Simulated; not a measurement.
# SrScTe2, PBEsol: a self-consistent calculation at fixed positions

Program: an electronic-structure code (development build), plane waves with its own PAW datasets. The cell is a known structure type with other elements put in, at an estimated volume, with no exact symmetry. It was generated, and needn't be a real material.

## Input

Lengths are in Å, energies in eV and positions fractional. Keys for the starting density, mixing and convergence are left out.

```yaml
crystal:
  lattice:
    - [4.31876994, 0.04626505, -0.06635546]
    - [-2.11931876, 3.69337075, 0.03380314]
    - [-2.26409242, 1.21698732, 7.66733933]
  atoms:
    - { symbol: Sr, position: [0.97585, 0.00394, 0.998395] }
    - { symbol: Sc, position: [0.481545, 0.513196, 0.516941] }
    - { symbol: Te, position: [0.225432, 0.676174, 0.705561] }
    - { symbol: Te, position: [0.704681, 0.187272, 0.286366] }
kpoints:
  mp_grid: { grid: [5, 5, 3], shift: [0.5, 0.0, 0.5] }
magnetization:
  spin_polarized: false
scf:
  occupations: { method: gaussian, width: 0.153 }
  lower_state_search: "off"
hamiltonian:
  pseudopotentials: { kind: paw }
  xc: pbesol
basis:
  ecutwfc: 420
```

## Result

- Free energy: -19411.4237 eV per cell, -4852.8559 eV per atom (its zero depends on the PAW datasets)
- Energy extrapolated to zero smearing: -19411.4052 eV per cell
- Valence electrons: 53
- k-points at the start of the run: 38
- Spin: not polarised

Electrons near each atom are the smooth valence density's integral over a sphere (radii in Å: Sr 1.40, Sc 1.40, Te 1.40). The spheres may overlap, only waves up to 11 Å⁻¹ are summed, and the values aren't ionic charges.

| Atom | Electrons |
|---|---|
| Sr 1 | 8.05 |
| Sc 2 | 9.59 |
| Te 3 | 14.32 |
| Te 4 | 14.22 |

Long-wave Fourier components of the smooth valence density, as its integral over the cell times exp(-iG·r), in electrons:

| h k l | d, Å | Re | Im |
|---|---|---|---|
| 0 0 1 | 7.631 | -8.59 | 0.93 |
| 0 0 2 | 3.816 | -6.63 | -2.48 |
| 1 0 0 | 3.702 | -3.11 | -0.31 |
| 0 1 0 | 3.667 | -2.32 | 0.16 |
| 1 -1 -1 | 3.666 | 6.08 | -3.07 |
| 1 0 -1 | 3.607 | -7.75 | -1.60 |
| 0 1 1 | 3.535 | -6.00 | -10.6 |
| 1 -1 0 | 3.492 | -8.44 | 6.82 |
| 1 -1 -2 | 3.145 | 26.3 | -0.72 |
| 0 1 -1 | 3.115 | 28.7 | 7.40 |
| 1 0 1 | 3.110 | 29.7 | 5.45 |
| 1 0 -2 | 2.948 | 8.49 | 0.27 |
| 0 1 2 | 2.886 | 6.89 | 6.13 |
| 1 -1 1 | 2.840 | 0.89 | -0.31 |

This state isn't known to be the ground state.
